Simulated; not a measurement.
# RbCd4As3, PBE0: a self-consistent calculation at fixed positions

Program: an electronic-structure code (development build), plane waves with its own PAW datasets. The cell is strained, with displaced atoms. It was generated, and needn't be a real material.

## Input

Lengths are in Å, energies in eV and positions fractional. Keys for the starting density, mixing and convergence are left out.

```yaml
crystal:
  lattice:
    - [4.212865, 0.027225, -0.046178]
    - [-2.082855, 4.028551, 0.095713]
    - [-2.225652, 1.564547, 11.852778]
  atoms:
    - { symbol: Rb, position: [0.469255, 0.466908, 0.461381] }
    - { symbol: Cd, position: [0.116993, 0.911589, 0.272744] }
    - { symbol: Cd, position: [0.90764, 0.087253, 0.744671] }
    - { symbol: Cd, position: [0.367831, 0.735044, 0.898487] }
    - { symbol: Cd, position: [0.768623, 0.296214, 0.103633] }
    - { symbol: As, position: [0.142729, 0.727302, 0.698363] }
    - { symbol: As, position: [0.679536, 0.178895, 0.310072] }
    - { symbol: As, position: [0.939461, 0.945338, 0.003703] }
kpoints:
  mp_grid: { grid: [3, 3, 1], shift: [0, 0, 0] }
magnetization:
  spin_polarized: false
scf:
  occupations: { method: fermi_dirac, width: 0.0101 }
hamiltonian:
  pseudopotentials: { kind: paw }
  xc: pbe0
basis:
  ecutwfc: 420
```

## Result

The hybrid ran on the mesh above. Its free energy and density were then corrected to a 5×5×2 mesh, by adding the change that a PBE run showed between the two meshes.

- Free energy: -50870.5243 eV per cell, -6358.8155 eV per atom (its zero depends on the PAW datasets)
- Valence electrons: 134
- k-points at the start of the run: 5
- Spin: not polarised

Electrons near each atom are the smooth valence density's integral over a sphere (radii in Å: Rb 1.40, Cd 1.40, As 1.40). The spheres may overlap, only waves up to 11 Å⁻¹ are summed, and the values aren't ionic charges.

| Atom | Electrons |
|---|---|
| Rb 1 | 7.53 |
| Cd 2 | 19.06 |
| Cd 3 | 18.83 |
| Cd 4 | 18.94 |
| Cd 5 | 18.81 |
| As 6 | 14.27 |
| As 7 | 14.62 |
| As 8 | 14.23 |

Long-wave Fourier components of the smooth valence density, as its integral over the cell times exp(-iG·r), in electrons:

| h k l | d, Å | Re | Im |
|---|---|---|---|
| 0 0 1 | 11.797 | 24.0 | -2.07 |
| 0 0 2 | 5.899 | -25.8 | 7.40 |
| 0 1 0 | 3.997 | 29.9 | 4.61 |
| 0 1 1 | 3.971 | -15.4 | 1.72 |
| 0 0 3 | 3.932 | 25.1 | -7.31 |
| 1 0 0 | 3.733 | 23.2 | 6.81 |
| 1 -1 -1 | 3.709 | 23.7 | 5.78 |
| 1 0 -1 | 3.675 | -9.07 | 1.70 |
| 0 1 -1 | 3.624 | 29.7 | 7.94 |
| 1 -1 0 | 3.609 | -18.9 | 2.36 |
| 0 1 2 | 3.567 | -38.6 | 9.10 |
| 1 -1 -2 | 3.471 | 25.6 | 2.39 |
| 1 0 1 | 3.454 | 20.8 | 14.5 |
| 1 0 -2 | 3.320 | -36.4 | 23.3 |

This state isn't known to be the ground state.
